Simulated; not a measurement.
# Ca4C6Sc2Al2O2, r2SCAN: a self-consistent calculation at fixed positions

Program: an electronic-structure code (development build), plane waves with its own PAW datasets. The cell is a stack of two films. It was generated, and needn't be a real material.

## Input

Lengths are in Å, energies in eV and positions fractional. Keys for the starting density, mixing and convergence are left out.

```yaml
crystal:
  lattice:
    - [3.492612, 0.002579, 0.008822]
    - [1.748536, 3.011247, 0.004841]
    - [0.058825, 0.00331, 23.30064]
  atoms:
    - { symbol: Ca, position: [0.701739, 0.775074, 0.12072] }
    - { symbol: Ca, position: [0.053197, 0.159936, 0.244852] }
    - { symbol: Ca, position: [0.379152, 0.436474, 0.407452] }
    - { symbol: Ca, position: [0.737324, 0.773137, 0.545796] }
    - { symbol: C, position: [0.058438, 0.065248, 0.037985] }
    - { symbol: C, position: [0.421286, 0.430319, 0.186345] }
    - { symbol: C, position: [0.68125, 0.771795, 0.328707] }
    - { symbol: C, position: [0.06339, 0.054622, 0.476136] }
    - { symbol: Sc, position: [0.423338, 0.138762, 0.706207] }
    - { symbol: Sc, position: [0.742021, 0.444812, 0.910836] }
    - { symbol: Al, position: [0.065744, 0.769961, 0.802016] }
    - { symbol: Al, position: [0.747679, 0.507537, 0.637759] }
    - { symbol: O, position: [0.409124, 0.127748, 0.952729] }
    - { symbol: O, position: [0.97354, 0.825489, 0.868635] }
    - { symbol: C, position: [0.006102, 0.855335, 0.667558] }
    - { symbol: C, position: [0.702315, 0.521586, 0.784604] }
kpoints:
  mp_grid: { grid: [6, 6, 1], shift: [0.5, 0.0, 0.0] }
magnetization:
  spin_polarized: false
scf:
  occupations: { method: fermi_dirac }
  lower_state_search: "off"
hamiltonian:
  pseudopotentials: { kind: paw }
  xc: r2scan
basis:
  ecutwfc: 500
```

## Result

- Free energy: -15285.1115 eV per cell, -955.3195 eV per atom (its zero depends on the PAW datasets)
- Energy extrapolated to zero smearing: -15284.9163 eV per cell
- Valence electrons: 104
- k-points at the start of the run: 18
- Spin: not polarised

Electrons near each atom are the smooth valence density's integral over a sphere (radii in Å: Ca 1.40, C 1.06, Sc 1.40, Al 1.40, O 0.95). The spheres may overlap, only waves up to 11 Å⁻¹ are summed, and the values aren't ionic charges.

| Atom | Electrons |
|---|---|
| Ca 1 | 8.59 |
| Ca 2 | 8.65 |
| Ca 3 | 8.54 |
| Ca 4 | 8.74 |
| C 5 | 2.98 |
| C 6 | 3.52 |
| C 7 | 3.22 |
| C 8 | 3.40 |
| Sc 9 | 10.13 |
| Sc 10 | 9.58 |
| Al 11 | 4.05 |
| Al 12 | 2.81 |
| O 13 | 5.57 |
| O 14 | 5.93 |
| C 15 | 3.95 |
| C 16 | 3.78 |

Long-wave Fourier components of the smooth valence density, as its integral over the cell times exp(-iG·r), in electrons:

| h k l | d, Å | Re | Im |
|---|---|---|---|
| 0 0 1 | 23.300 | 3.32 | 6.72 |
| 0 0 2 | 11.650 | -2.99 | 3.73 |
| 0 0 3 | 7.767 | -4.52 | 5.70 |
| 0 0 4 | 5.825 | -4.32 | 17.0 |
| 0 0 5 | 4.660 | -13.9 | 4.18 |
| 0 0 6 | 3.883 | -11.2 | -10.1 |
| 0 0 7 | 3.329 | 3.39 | 13.7 |
| 1 1 0 | 3.023 | -9.40 | -1.22 |
| 1 0 0 | 3.019 | -2.83 | 8.91 |
| 0 1 0 | 3.010 | 3.88 | 0.53 |
| 1 1 1 | 2.999 | -4.19 | -9.60 |
| 1 1 -1 | 2.996 | 5.37 | -3.73 |
| 1 0 1 | 2.996 | -2.70 | 3.30 |
| 1 0 -1 | 2.992 | 5.83 | 6.24 |

This state isn't known to be the ground state.
